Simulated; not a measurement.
# Mn2Ge2La, r2SCAN: a self-consistent calculation at fixed positions

Program: an electronic-structure code (development build), plane waves with its own PAW datasets. The cell is a known structure type with other elements put in, at an estimated volume. It was generated, and needn't be a real material.

## Input

Lengths are in Å, energies in eV and positions fractional. Keys for the starting density, mixing and convergence are left out.

```yaml
crystal:
  lattice:
    - [0.0, 4.193425, 0.0]
    - [4.193425, 0.0, 0.0]
    - [2.096712, 2.096712, -5.453596]
  atoms:
    - { symbol: Mn, position: [0.75, 0.25, 0.5] }
    - { symbol: Mn, position: [0.25, 0.75, 0.5] }
    - { symbol: Ge, position: [0.381, 0.381, 0.238] }
    - { symbol: Ge, position: [0.619, 0.619, 0.762] }
    - { symbol: La, position: [0.0, 0.0, 0.0] }
kpoints:
  mp_grid: { grid: [5, 5, 4], shift: [0.0, 0.0, 0.0] }
magnetization:
  spin_polarized: false
scf:
  occupations: { method: methfessel_paxton, width: 0.0497 }
  lower_state_search: "off"
hamiltonian:
  pseudopotentials: { kind: paw }
  xc: r2scan
basis:
  ecutwfc: 500
```

## Result

- Free energy: -22678.4482 eV per cell, -4535.6896 eV per atom (its zero depends on the PAW datasets)
- Energy extrapolated to zero smearing: -22678.4486 eV per cell
- Valence electrons: 69
- k-points at the start of the run: 33
- Spin: not polarised

Electrons near each atom are the smooth valence density's integral over a sphere (radii in Å: Mn 1.40, Ge 1.40, La 1.40). The spheres may overlap, only waves up to 11 Å⁻¹ are summed, and the values aren't ionic charges.

| Atom | Electrons |
|---|---|
| Mn 1 | 14.47 |
| Mn 2 | 14.47 |
| Ge 3 | 13.21 |
| Ge 4 | 13.21 |
| La 5 | 8.17 |

Long-wave Fourier components of the smooth valence density, as its integral over the cell times exp(-iG·r), in electrons:

| h k l | d, Å | Re | Im |
|---|---|---|---|
| 0 0 1 | 5.454 | -17.0 | 0.00 |
| 0 1 0 | 3.914 | -10.4 | 0.00 |
| 1 0 0 | 3.914 | -10.4 | 0.00 |
| 0 1 1 | 3.914 | -10.4 | 0.00 |
| 1 0 1 | 3.914 | -10.4 | 0.00 |
| 1 1 1 | 2.965 | 2.49 | 0.00 |
| 1 -1 0 | 2.965 | 2.49 | 0.00 |
| 0 1 2 | 2.747 | 14.8 | 0.00 |
| 0 1 -1 | 2.747 | 14.8 | 0.00 |
| 1 0 2 | 2.747 | 14.8 | 0.00 |
| 1 0 -1 | 2.747 | 14.8 | 0.00 |
| 0 0 2 | 2.727 | 4.54 | 0.00 |
| 1 1 0 | 2.605 | 23.2 | 0.00 |
| 1 -1 1 | 2.605 | 23.2 | 0.00 |

This state isn't known to be the ground state.
